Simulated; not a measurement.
# GeLa5Au3, HSE06: a self-consistent calculation at fixed positions

Program: an electronic-structure code (development build), plane waves with its own PAW datasets. The system is an isolated atom, molecule or cluster in a periodic box.

## Input

Lengths are in Å, energies in eV and positions fractional. Keys for the starting density, mixing and convergence are left out.

```yaml
crystal:
  lattice:
    - [12.206784, 0.0, 0.0]
    - [0.0, 12.206784, 0.0]
    - [0.0, 0.0, 12.206784]
  atoms:
    - { symbol: Ge, position: [0.5, 0.5, 0.5] }
    - { symbol: La, position: [0.675743895, 0.601445616, 0.649314928] }
    - { symbol: Au, position: [0.675726322, 0.398523947, 0.482452443] }
    - { symbol: La, position: [0.675743895, 0.601445616, 0.327931097] }
    - { symbol: Au, position: [0.5, 0.702891232, 0.482452443] }
    - { symbol: La, position: [0.500017573, 0.297078331, 0.327931097] }
    - { symbol: La, position: [0.500017573, 0.297078331, 0.649314928] }
    - { symbol: Au, position: [0.324273678, 0.398523947, 0.482452443] }
    - { symbol: La, position: [0.32429125, 0.601445616, 0.327931097] }
kpoints:
  mp_grid: { grid: [1, 1, 1], shift: [0, 0, 0] }
magnetization:
  spin_polarized: false
scf:
  occupations: { method: gaussian, width: 0.0121 }
hamiltonian:
  pseudopotentials: { kind: paw }
  xc: hse06
basis:
  ecutwfc: 420
```

## Result

- Free energy: -75016.3520 eV per cell, -8335.1502 eV per atom (its zero depends on the PAW datasets)
- Valence electrons: 126
- k-points at the start of the run: 1
- Spin: not polarised

Electrons near each atom are the smooth valence density's integral over a sphere (radii in Å: Ge 1.40, La 1.40, Au 1.40). The spheres may overlap, only waves up to 11 Å⁻¹ are summed, and the values aren't ionic charges.

| Atom | Electrons |
|---|---|
| Ge 1 | 13.20 |
| La 2 | 8.10 |
| Au 3 | 17.89 |
| La 4 | 8.07 |
| Au 5 | 17.87 |
| La 6 | 8.07 |
| La 7 | 8.10 |
| Au 8 | 17.87 |
| La 9 | 8.05 |

Long-wave Fourier components of the smooth valence density, as its integral over the cell times exp(-iG·r), in electrons:

| h k l | d, Å | Re | Im |
|---|---|---|---|
| 0 0 1 | 12.207 | -95.6 | -16.6 |
| 0 1 0 | 12.207 | -79.3 | -5.90 |
| 1 0 0 | 12.207 | -82.8 | 9.04 |
| 0 1 1 | 8.632 | 65.8 | 16.4 |
| 0 1 -1 | 8.632 | 57.7 | -5.88 |
| 1 0 1 | 8.632 | 57.1 | 3.60 |
| 1 0 -1 | 8.632 | 70.4 | -13.8 |
| 1 1 0 | 8.632 | 42.7 | -4.46 |
| 1 -1 0 | 8.632 | 52.3 | -9.13 |
| 1 1 1 | 7.048 | -32.8 | -2.84 |
| 1 1 -1 | 7.048 | -37.6 | 14.6 |
| 1 -1 1 | 7.048 | -33.3 | -0.08 |
| 1 -1 -1 | 7.048 | -48.3 | 3.47 |
| 0 0 2 | 6.103 | 44.8 | 16.0 |

This state isn't known to be the ground state.
